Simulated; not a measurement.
# W2TiTlO8, a composed functional: a self-consistent calculation at fixed positions

Program: an electronic-structure code (development build), plane waves with its own PAW datasets. The cell is a known structure type with other elements put in, at an estimated volume, with no exact symmetry. It was generated, and needn't be a real material.

## Input

Lengths are in Å, energies in eV and positions fractional. Keys for the starting density, mixing and convergence are left out.

```yaml
crystal:
  lattice:
    - [6.076331, 0.0, 0.0]
    - [-2.292687, 5.740839, 0.0]
    - [-0.254727, -2.202407, 4.638576]
  atoms:
    - { symbol: W, position: [0.0378, 0.6125, 0.3775] }
    - { symbol: W, position: [0.3828, 0.5789, 0.8749] }
    - { symbol: Ti, position: [0.7507, 0.1037, 0.7059] }
    - { symbol: Tl, position: [0.2038, 0.0928, 0.1258] }
    - { symbol: O, position: [0.9192, 0.8457, 0.5909] }
    - { symbol: O, position: [0.792, 0.3602, 0.0704] }
    - { symbol: O, position: [0.3832, 0.7773, 0.6526] }
    - { symbol: O, position: [0.2654, 0.4094, 0.0999] }
    - { symbol: O, position: [0.0349, 0.3938, 0.5848] }
    - { symbol: O, position: [0.2332, 0.82, 0.1969] }
    - { symbol: O, position: [0.4926, 0.3578, 0.6294] }
    - { symbol: O, position: [0.6829, 0.844, 0.087] }
kpoints:
  mp_grid: { grid: [3, 4, 4], shift: [0.5, 0.0, 0.5] }
magnetization:
  spin_polarized: false
scf:
  occupations: { method: fermi_dirac }
  lower_state_search: "off"
hamiltonian:
  pseudopotentials: { kind: paw }
  xc: { exchange: r2scan, correlation: pbe }
basis:
  ecutwfc: 500
```

## Result

- Free energy: -39301.1134 eV per cell, -3275.0928 eV per atom (its zero depends on the PAW datasets)
- Energy extrapolated to zero smearing: -39300.9992 eV per cell
- Valence electrons: 101
- k-points at the start of the run: 24
- Spin: not polarised

Electrons near each atom are the smooth valence density's integral over a sphere (radii in Å: W 1.40, Ti 1.40, Tl 1.40, O 0.95). The spheres may overlap, only waves up to 11 Å⁻¹ are summed, and the values aren't ionic charges.

| Atom | Electrons |
|---|---|
| W 1 | 13.13 |
| W 2 | 13.36 |
| Ti 3 | 10.78 |
| Tl 4 | 11.66 |
| O 5 | 5.74 |
| O 6 | 5.84 |
| O 7 | 5.78 |
| O 8 | 5.93 |
| O 9 | 5.75 |
| O 10 | 5.86 |
| O 11 | 5.71 |
| O 12 | 5.68 |

Long-wave Fourier components of the smooth valence density, as its integral over the cell times exp(-iG·r), in electrons:

| h k l | d, Å | Re | Im |
|---|---|---|---|
| 1 0 0 | 5.503 | 5.33 | -13.0 |
| 0 1 0 | 5.186 | -7.93 | 5.33 |
| 1 -1 0 | 4.960 | -6.50 | 11.2 |
| 0 0 1 | 4.639 | 3.69 | 2.83 |
| 0 1 -1 | 4.564 | -1.92 | -3.75 |
| 1 0 -1 | 4.011 | -0.25 | 7.12 |
| 1 -1 1 | 3.812 | -6.45 | 7.60 |
| 1 1 -1 | 3.275 | 13.0 | -27.3 |
| 1 0 1 | 3.213 | -21.5 | -17.9 |
| 1 1 0 | 3.166 | 7.21 | 8.74 |
| 1 -1 -1 | 3.080 | 25.1 | 4.83 |
| 2 -1 0 | 3.013 | -12.1 | -14.5 |
| 1 -2 1 | 2.947 | 11.9 | -18.2 |
| 0 1 1 | 2.895 | 4.91 | -4.46 |

This state isn't known to be the ground state.
